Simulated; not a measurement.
# VF6Cs2Tl, PBE: a self-consistent calculation at fixed positions

Program: an electronic-structure code (development build), plane waves with its own PAW datasets. The cell is strained, with displaced atoms. It was generated, and needn't be a real material.

## Input

Lengths are in Å, energies in eV and positions fractional. Keys for the starting density, mixing and convergence are left out.

```yaml
crystal:
  lattice:
    - [0.110198, 4.750216, 4.835894]
    - [4.739634, 0.06476, 4.881332]
    - [4.751746, 4.807766, 0.052648]
  atoms:
    - { symbol: V, position: [0.995524, 0.062546, 0.971483] }
    - { symbol: F, position: [0.79066, 0.261261, 0.16819] }
    - { symbol: F, position: [0.180525, 0.76358, 0.25413] }
    - { symbol: F, position: [0.224477, 0.808268, 0.740711] }
    - { symbol: F, position: [0.812097, 0.213766, 0.782897] }
    - { symbol: F, position: [0.209758, 0.199798, 0.811712] }
    - { symbol: F, position: [0.842753, 0.801409, 0.18195] }
    - { symbol: Cs, position: [0.282153, 0.227604, 0.236861] }
    - { symbol: Cs, position: [0.697179, 0.719066, 0.810836] }
    - { symbol: Tl, position: [0.570029, 0.477315, 0.483008] }
kpoints:
  mp_grid: { grid: [4, 4, 4], shift: [0.5, 0.5, 0.5] }
magnetization:
  spin_polarized: false
scf:
  occupations: { method: fermi_dirac }
  lower_state_search: "off"
hamiltonian:
  pseudopotentials: { kind: paw }
  xc: pbe
basis:
  ecutwfc: 420
```

## Result

- Free energy: -30555.6859 eV per cell, -3055.5686 eV per atom (its zero depends on the PAW datasets)
- Energy extrapolated to zero smearing: -30555.5077 eV per cell
- Valence electrons: 86
- k-points at the start of the run: 32
- Spin: not polarised

Electrons near each atom are the smooth valence density's integral over a sphere (radii in Å: V 1.40, F 0.96, Cs 1.40, Tl 1.40). The spheres may overlap, only waves up to 11 Å⁻¹ are summed, and the values aren't ionic charges.

| Atom | Electrons |
|---|---|
| V 1 | 13.45 |
| F 2 | 6.74 |
| F 3 | 6.64 |
| F 4 | 6.65 |
| F 5 | 6.75 |
| F 6 | 6.77 |
| F 7 | 6.67 |
| Cs 8 | 6.68 |
| Cs 9 | 6.69 |
| Tl 10 | 11.13 |

Long-wave Fourier components of the smooth valence density, as its integral over the cell times exp(-iG·r), in electrons:

| h k l | d, Å | Re | Im |
|---|---|---|---|
| 1 1 1 | 5.579 | 12.3 | -0.60 |
| 0 0 1 | 5.498 | 12.5 | 1.12 |
| 0 1 0 | 5.477 | 7.59 | -5.62 |
| 1 0 0 | 5.408 | 11.7 | 3.47 |
| 1 1 0 | 4.832 | 24.3 | -9.60 |
| 1 0 1 | 4.745 | 22.4 | 2.12 |
| 0 1 1 | 4.689 | 22.4 | -1.17 |
| 1 2 1 | 3.400 | 13.8 | 0.86 |
| 2 1 1 | 3.387 | 17.1 | -2.63 |
| 0 1 -1 | 3.384 | 12.4 | -9.81 |
| 1 1 2 | 3.379 | 14.6 | -4.49 |
| 1 0 -1 | 3.331 | 14.6 | 2.54 |
| 1 -1 0 | 3.293 | 12.0 | -4.59 |
| 2 2 1 | 2.925 | -2.74 | 1.38 |

This state isn't known to be the ground state.
